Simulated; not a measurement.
# Bi2P2O8, PBE: a self-consistent calculation at fixed positions

Program: an electronic-structure code (development build), plane waves with its own PAW datasets. The cell matches entry 9008089 of the Crystallography Open Database, at 0.975 times its volume per atom.

## Input

Lengths are in Å, energies in eV and positions fractional. Keys for the starting density, mixing and convergence are left out.

```yaml
crystal:
  lattice:
    - [4.839245, 0.0, 0.0]
    - [0.0, 7.001038, 0.0]
    - [-0.512534, 0.0, 4.642462]
  atoms:
    - { symbol: Bi, position: [0.144, 0.0, 0.175] }
    - { symbol: Bi, position: [0.856, 0.5, 0.825] }
    - { symbol: P, position: [0.31, 0.5, 0.325] }
    - { symbol: P, position: [0.69, 0.0, 0.675] }
    - { symbol: O, position: [0.22, 0.332, 0.125] }
    - { symbol: O, position: [0.78, 0.832, 0.875] }
    - { symbol: O, position: [0.108, 0.668, 0.257] }
    - { symbol: O, position: [0.892, 0.168, 0.743] }
    - { symbol: O, position: [0.607, 0.561, 0.278] }
    - { symbol: O, position: [0.393, 0.061, 0.722] }
    - { symbol: O, position: [0.3, 0.439, 0.64] }
    - { symbol: O, position: [0.7, 0.939, 0.36] }
kpoints:
  mp_grid: { grid: [4, 3, 4], shift: [0.5, 0.0, 0.5] }
magnetization:
  spin_polarized: false
scf:
  occupations: { method: fermi_dirac }
  lower_state_search: "off"
hamiltonian:
  pseudopotentials: { kind: paw }
  xc: pbe
basis:
  ecutwfc: 420
```

## Result

- Free energy: -30845.0221 eV per cell, -2570.4185 eV per atom (its zero depends on the PAW datasets)
- Energy extrapolated to zero smearing: -30845.0221 eV per cell
- Valence electrons: 88
- k-points at the start of the run: 16
- Spin: not polarised

Electrons near each atom are the smooth valence density's integral over a sphere (radii in Å: Bi 1.40, P 1.39, O 0.95). The spheres may overlap, only waves up to 11 Å⁻¹ are summed, and the values aren't ionic charges.

| Atom | Electrons |
|---|---|
| Bi 1 | 12.45 |
| Bi 2 | 12.45 |
| P 3 | 9.89 |
| P 4 | 9.89 |
| O 5 | 5.91 |
| O 6 | 5.91 |
| O 7 | 5.90 |
| O 8 | 5.90 |
| O 9 | 5.85 |
| O 10 | 5.85 |
| O 11 | 5.86 |
| O 12 | 5.86 |

Long-wave Fourier components of the smooth valence density, as its integral over the cell times exp(-iG·r), in electrons:

| h k l | d, Å | Re | Im |
|---|---|---|---|
| 1 0 0 | 4.810 | 9.93 | 0.00 |
| 0 0 1 | 4.643 | 5.51 | 0.00 |
| 1 1 0 | 3.965 | -9.37 | 0.41 |
| 1 -1 0 | 3.965 | 9.37 | 0.41 |
| 0 1 1 | 3.869 | 9.41 | -2.35 |
| 0 1 -1 | 3.869 | -9.41 | 2.35 |
| 1 0 -1 | 3.540 | 25.9 | 0.00 |
| 0 2 0 | 3.501 | 26.1 | -0.03 |
| 1 0 1 | 3.171 | -4.92 | 0.00 |
| 1 1 -1 | 3.159 | -5.04 | 2.03 |
| 1 -1 -1 | 3.159 | 5.04 | 2.03 |
| 1 1 1 | 2.889 | -1.57 | -17.3 |
| 1 -1 1 | 2.889 | 1.57 | -17.3 |
| 1 2 0 | 2.830 | -3.09 | -1.52 |

This state isn't known to be the ground state.
